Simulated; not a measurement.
# F4Cd2, HSE06: a self-consistent calculation at fixed positions

Program: an electronic-structure code (development build), plane waves with its own PAW datasets. The cell is a crystal's, with a point defect. It was generated, and needn't be a real material.

## Input

Lengths are in Å, energies in eV and positions fractional. Keys for the starting density, mixing and convergence are left out.

```yaml
crystal:
  lattice:
    - [-2.735423, 5.463062, 2.69083]
    - [2.680753, -0.024007, 2.684173]
    - [2.703995, 2.739441, -0.047249]
  atoms:
    - { symbol: F, position: [0.008865, 0.004615, 0.994782] }
    - { symbol: Cd, position: [0.509386, 0.537169, 0.963405] }
    - { symbol: F, position: [0.12204, 0.361504, 0.26345] }
    - { symbol: F, position: [0.612023, 0.882527, 0.208317] }
    - { symbol: Cd, position: [0.367931, 0.10237, 0.761897] }
    - { symbol: F, position: [0.878731, 0.592468, 0.762358] }
kpoints:
  mp_grid: { grid: [2, 3, 4], shift: [0, 0, 0] }
magnetization:
  spin_polarized: false
scf:
  occupations: { method: fermi_dirac }
hamiltonian:
  pseudopotentials: { kind: paw }
  xc: hse06
basis:
  ecutwfc: 420
```

## Result

The hybrid ran on the mesh above. Its free energy and density were then corrected to a 3×6×6 mesh, by adding the change that a PBE run showed between the two meshes.

- Free energy: -19737.5504 eV per cell, -3289.5917 eV per atom (its zero depends on the PAW datasets)
- Valence electrons: 68
- k-points at the start of the run: 14
- Spin: not polarised

Electrons near each atom are the smooth valence density's integral over a sphere (radii in Å: F 0.96, Cd 1.40). The spheres may overlap, only waves up to 11 Å⁻¹ are summed, and the values aren't ionic charges.

| Atom | Electrons |
|---|---|
| F 1 | 6.49 |
| Cd 2 | 19.09 |
| F 3 | 6.56 |
| F 4 | 6.69 |
| Cd 5 | 18.96 |
| F 6 | 6.51 |

Long-wave Fourier components of the smooth valence density, as its integral over the cell times exp(-iG·r), in electrons:

| h k l | d, Å | Re | Im |
|---|---|---|---|
| 1 0 0 | 6.287 | -18.4 | -8.15 |
| 1 0 1 | 3.317 | -4.13 | -7.17 |
| 0 1 0 | 3.268 | -1.04 | -2.77 |
| 0 1 1 | 3.245 | -1.93 | 7.17 |
| 0 0 1 | 3.174 | 21.6 | 11.7 |
| 2 0 0 | 3.144 | 19.5 | 6.17 |
| 1 -1 0 | 3.138 | 16.2 | -5.78 |
| 1 1 1 | 3.101 | 19.6 | -9.35 |
| 2 0 1 | 2.741 | -10.0 | -0.25 |
| 1 1 0 | 2.709 | -10.5 | -7.88 |
| 1 -1 -1 | 2.706 | -10.3 | 0.79 |
| 1 0 -1 | 2.514 | -13.1 | 7.93 |
| 2 -1 0 | 2.499 | -11.1 | 1.83 |
| 2 1 1 | 2.473 | -11.1 | 3.63 |

This state isn't known to be the ground state.
